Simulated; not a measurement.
# Cl6K2Ti, a composed functional: a self-consistent calculation at fixed positions

Program: an electronic-structure code (development build), plane waves with its own PAW datasets. The cell is disordered. It was generated, and needn't be a real material.

## Input

Lengths are in Å, energies in eV and positions fractional. Keys for the starting density, mixing and convergence are left out.

```yaml
crystal:
  lattice:
    - [5.739756, -0.600024, 2.379483]
    - [-0.929726, 6.875331, 0.266346]
    - [-0.041995, 1.189919, 6.79064]
  atoms:
    - { symbol: Cl, position: [0.253301, 0.391544, 0.761749] }
    - { symbol: Cl, position: [0.419263, 0.100337, 0.566748] }
    - { symbol: Cl, position: [0.432742, 0.863178, 0.182166] }
    - { symbol: Cl, position: [0.527266, 0.775554, 0.722283] }
    - { symbol: Cl, position: [0.790176, 0.175158, 0.119865] }
    - { symbol: Cl, position: [0.383352, 0.463215, 0.254426] }
    - { symbol: K, position: [0.843849, 0.465022, 0.559727] }
    - { symbol: K, position: [0.940936, 0.762147, 0.965008] }
    - { symbol: Ti, position: [0.040166, 0.035111, 0.396967] }
kpoints:
  mp_grid: { grid: [3, 3, 3], shift: [0.0, 0.5, 0.0] }
magnetization:
  spin_polarized: false
scf:
  occupations: { method: cold, width: 0.0491 }
  lower_state_search: "off"
hamiltonian:
  pseudopotentials: { kind: paw }
  xc: { exchange: r2scan, correlation: pbesol }
basis:
  ecutwfc: 500
```

## Result

- Free energy: -12123.8334 eV per cell, -1347.0926 eV per atom (its zero depends on the PAW datasets)
- Energy extrapolated to zero smearing: -12123.8337 eV per cell
- Valence electrons: 72
- k-points at the start of the run: 14
- Spin: not polarised

Electrons near each atom are the smooth valence density's integral over a sphere (radii in Å: Cl 1.28, K 1.40, Ti 1.40). The spheres may overlap, only waves up to 11 Å⁻¹ are summed, and the values aren't ionic charges.

| Atom | Electrons |
|---|---|
| Cl 1 | 6.15 |
| Cl 2 | 6.13 |
| Cl 3 | 6.12 |
| Cl 4 | 6.12 |
| Cl 5 | 6.13 |
| Cl 6 | 6.15 |
| K 7 | 7.80 |
| K 8 | 7.79 |
| Ti 9 | 10.15 |

Long-wave Fourier components of the smooth valence density, as its integral over the cell times exp(-iG·r), in electrons:

| h k l | d, Å | Re | Im |
|---|---|---|---|
| 0 1 0 | 6.468 | 5.04 | -0.14 |
| 0 0 1 | 6.138 | -6.99 | -2.92 |
| 1 0 0 | 5.564 | 0.84 | -2.44 |
| 1 0 1 | 5.374 | -0.52 | 1.71 |
| 0 1 1 | 5.348 | -5.35 | 0.50 |
| 1 -1 0 | 5.043 | 4.53 | 2.33 |
| 1 -1 1 | 4.184 | -0.16 | 3.88 |
| 1 1 1 | 4.085 | 0.95 | -3.66 |
| 0 1 -1 | 3.895 | 1.74 | 16.5 |
| 1 1 0 | 3.700 | 0.37 | -3.39 |
| 1 -1 -1 | 3.661 | -4.58 | 6.44 |
| 1 0 -1 | 3.470 | 0.21 | 5.13 |
| 1 0 2 | 3.333 | 22.1 | 23.4 |
| 0 2 1 | 3.312 | -21.3 | -3.36 |

This state isn't known to be the ground state.
